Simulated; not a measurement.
# Sb4Th2, PBE: a self-consistent calculation at fixed positions

Program: an electronic-structure code (development build), plane waves with its own PAW datasets. The cell is disordered. It was generated, and needn't be a real material.

## Input

Lengths are in Å, energies in eV and positions fractional. Keys for the starting density, mixing and convergence are left out.

```yaml
crystal:
  lattice:
    - [6.020704, -0.663344, -0.301263]
    - [0.639029, 5.57925, 0.558099]
    - [0.298424, 0.908802, 5.687261]
  atoms:
    - { symbol: Sb, position: [0.854951, 0.133826, 0.627212] }
    - { symbol: Sb, position: [0.723093, 0.659559, 0.626144] }
    - { symbol: Th, position: [0.093397, 0.118421, 0.127133] }
    - { symbol: Th, position: [0.586028, 0.468796, 0.170398] }
    - { symbol: Sb, position: [0.126842, 0.545976, 0.430018] }
    - { symbol: Sb, position: [0.312916, 0.906834, 0.666677] }
kpoints:
  mp_grid: { grid: [3, 4, 3], shift: [0.5, 0.5, 0.0] }
magnetization:
  spin_polarized: false
scf:
  occupations: { method: fermi_dirac }
  lower_state_search: "off"
hamiltonian:
  pseudopotentials: { kind: paw }
  xc: pbe
basis:
  ecutwfc: 420
```

## Result

- Free energy: -52404.8751 eV per cell, -8734.1459 eV per atom (its zero depends on the PAW datasets)
- Energy extrapolated to zero smearing: -52404.7771 eV per cell
- Valence electrons: 84
- k-points at the start of the run: 18
- Spin: not polarised

Electrons near each atom are the smooth valence density's integral over a sphere (radii in Å: Sb 1.40, Th 1.40). The spheres may overlap, only waves up to 11 Å⁻¹ are summed, and the values aren't ionic charges.

| Atom | Electrons |
|---|---|
| Sb 1 | 13.27 |
| Sb 2 | 13.27 |
| Th 3 | 8.52 |
| Th 4 | 8.51 |
| Sb 5 | 13.23 |
| Sb 6 | 13.11 |

Long-wave Fourier components of the smooth valence density, as its integral over the cell times exp(-iG·r), in electrons:

| h k l | d, Å | Re | Im |
|---|---|---|---|
| 1 0 0 | 6.064 | 9.55 | 1.43 |
| 0 0 1 | 5.569 | -25.5 | 10.2 |
| 0 1 0 | 5.450 | -1.94 | 4.50 |
| 0 1 1 | 4.526 | -4.95 | 5.56 |
| 1 0 -1 | 4.133 | 1.11 | 0.16 |
| 1 0 1 | 4.071 | -15.3 | -4.81 |
| 1 1 0 | 4.060 | 7.03 | -15.7 |
| 1 -1 0 | 4.047 | -0.01 | 2.54 |
| 1 -1 -1 | 3.644 | 12.2 | -1.72 |
| 1 1 1 | 3.610 | 16.4 | -2.72 |
| 0 1 -1 | 3.471 | 11.3 | -22.5 |
| 2 0 0 | 3.032 | -14.0 | -3.74 |
| 1 1 -1 | 3.028 | -7.28 | -3.31 |
| 1 -1 1 | 2.998 | 10.4 | -9.37 |

This state isn't known to be the ground state.
